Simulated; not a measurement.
# Na2InC2, a composed functional: a self-consistent calculation at fixed positions

Program: an electronic-structure code (development build), plane waves with its own PAW datasets. The cell is a known structure type with other elements put in, then strained and with its atoms displaced. It was generated, and needn't be a real material.

## Input

Lengths are in Å, energies in eV and positions fractional. Keys for the starting density, mixing and convergence are left out.

```yaml
crystal:
  lattice:
    - [-2.922079, 2.933874, 2.952316]
    - [2.922492, -2.932185, 2.951041]
    - [2.942338, 2.952445, -2.950627]
  atoms:
    - { symbol: Na, position: [0.787821, 0.261197, 0.516877] }
    - { symbol: Na, position: [0.275988, 0.734695, 0.514891] }
    - { symbol: In, position: [0.495933, 0.489647, 0.001113] }
    - { symbol: C, position: [0.862016, 0.890884, 0.008952] }
    - { symbol: C, position: [0.077286, 0.066913, 0.985818] }
kpoints:
  mp_grid: { grid: [4, 4, 4], shift: [0.5, 0.5, 0.0] }
magnetization:
  spin_polarized: false
scf:
  occupations: { method: fermi_dirac, width: 0.041 }
  lower_state_search: "off"
hamiltonian:
  pseudopotentials: { kind: paw }
  xc: { exchange: r2scan, correlation: pbe }
basis:
  ecutwfc: 500
```

## Result

- Free energy: -9087.6602 eV per cell, -1817.5320 eV per atom (its zero depends on the PAW datasets)
- Energy extrapolated to zero smearing: -9087.6481 eV per cell
- Valence electrons: 39
- k-points at the start of the run: 32
- Spin: not polarised

Electrons near each atom are the smooth valence density's integral over a sphere (radii in Å: Na 1.40, In 1.40, C 1.06). The spheres may overlap, only waves up to 11 Å⁻¹ are summed, and the values aren't ionic charges.

| Atom | Electrons |
|---|---|
| Na 1 | 8.22 |
| Na 2 | 8.22 |
| In 3 | 11.47 |
| C 4 | 4.25 |
| C 5 | 4.18 |

Long-wave Fourier components of the smooth valence density, as its integral over the cell times exp(-iG·r), in electrons:

| h k l | d, Å | Re | Im |
|---|---|---|---|
| 1 0 0 | 4.169 | -4.27 | 0.55 |
| 0 0 1 | 4.169 | 0.99 | 1.52 |
| 0 1 -1 | 4.167 | -3.39 | 0.00 |
| 0 1 0 | 4.161 | -5.52 | 0.03 |
| 1 0 -1 | 4.160 | -5.56 | 0.51 |
| 1 -1 0 | 4.140 | 1.19 | 3.10 |
| 1 1 -1 | 2.952 | -4.49 | 2.30 |
| 1 -1 1 | 2.943 | 24.4 | -4.04 |
| 1 -1 -1 | 2.932 | 24.9 | -1.54 |
| 1 1 0 | 2.410 | 18.8 | -1.31 |
| 1 0 1 | 2.409 | -3.76 | 0.63 |
| 1 1 -2 | 2.408 | 18.6 | 0.98 |
| 0 1 -2 | 2.408 | -4.24 | -0.39 |
| 0 1 1 | 2.404 | -1.92 | 0.02 |

This state isn't known to be the ground state.
